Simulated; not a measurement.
# Cl2Cu2O6, a composed functional: a self-consistent calculation at fixed positions

Program: an electronic-structure code (development build), plane waves with its own PAW datasets. The cell is a known structure type with other elements put in, at an estimated volume. It was generated, and needn't be a real material.

## Input

Lengths are in Å, energies in eV and positions fractional. Keys for the starting density, mixing and convergence are left out.

```yaml
crystal:
  lattice:
    - [2.65135489, 1.53075853, 4.24812438]
    - [-2.65135489, 1.53075853, 4.24812438]
    - [0.0, -3.06151805, 4.24812438]
  atoms:
    - { symbol: Cl, position: [0.25, 0.25, 0.25] }
    - { symbol: Cl, position: [0.75, 0.75, 0.75] }
    - { symbol: Cu, position: [0.0, 0.0, 0.0] }
    - { symbol: Cu, position: [0.5, 0.5, 0.5] }
    - { symbol: O, position: [0.7903, 0.7097, 0.25] }
    - { symbol: O, position: [0.25, 0.7903, 0.7097] }
    - { symbol: O, position: [0.7097, 0.25, 0.7903] }
    - { symbol: O, position: [0.2097, 0.2903, 0.75] }
    - { symbol: O, position: [0.75, 0.2097, 0.2903] }
    - { symbol: O, position: [0.2903, 0.75, 0.2097] }
kpoints:
  mp_grid: { grid: [4, 4, 4], shift: [0.0, 0.0, 0.0] }
magnetization:
  spin_polarized: false
scf:
  occupations: { method: fermi_dirac }
  lower_state_search: "off"
hamiltonian:
  pseudopotentials: { kind: paw }
  xc: { exchange: slater, correlation: lda }
basis:
  ecutwfc: 420
```

## Result

- Free energy: -18510.2477 eV per cell, -1851.0248 eV per atom (its zero depends on the PAW datasets)
- Energy extrapolated to zero smearing: -18510.0868 eV per cell
- Valence electrons: 88
- k-points at the start of the run: 13
- Spin: not polarised

Electrons near each atom are the smooth valence density's integral over a sphere (radii in Å: Cl 1.28, Cu 1.40, O 0.95). The spheres may overlap, only waves up to 11 Å⁻¹ are summed, and the values aren't ionic charges.

| Atom | Electrons |
|---|---|
| Cl 1 | 5.75 |
| Cl 2 | 5.75 |
| Cu 3 | 20.16 |
| Cu 4 | 20.16 |
| O 5 | 5.45 |
| O 6 | 5.45 |
| O 7 | 5.45 |
| O 8 | 5.45 |
| O 9 | 5.45 |
| O 10 | 5.45 |

Long-wave Fourier components of the smooth valence density, as its integral over the cell times exp(-iG·r), in electrons:

| h k l | d, Å | Re | Im |
|---|---|---|---|
| 0 1 1 | 3.726 | 31.7 | 0.00 |
| 1 1 0 | 3.726 | 31.7 | 0.00 |
| 1 0 1 | 3.726 | 31.7 | 0.00 |
| 1 0 -1 | 2.651 | 24.0 | 0.00 |
| 0 1 -1 | 2.651 | 24.0 | 0.00 |
| 1 -1 0 | 2.651 | 24.0 | 0.00 |
| 1 2 1 | 2.618 | 24.6 | 0.00 |
| 1 1 2 | 2.618 | 24.6 | 0.00 |
| 2 1 1 | 2.618 | 24.6 | 0.00 |
| 0 2 1 | 2.249 | -6.69 | 0.00 |
| 1 2 0 | 2.249 | 6.69 | 0.00 |
| 0 1 2 | 2.249 | 6.69 | 0.00 |
| 2 1 0 | 2.249 | -6.69 | 0.00 |
| 1 0 2 | 2.249 | -6.69 | 0.00 |

This state isn't known to be the ground state.
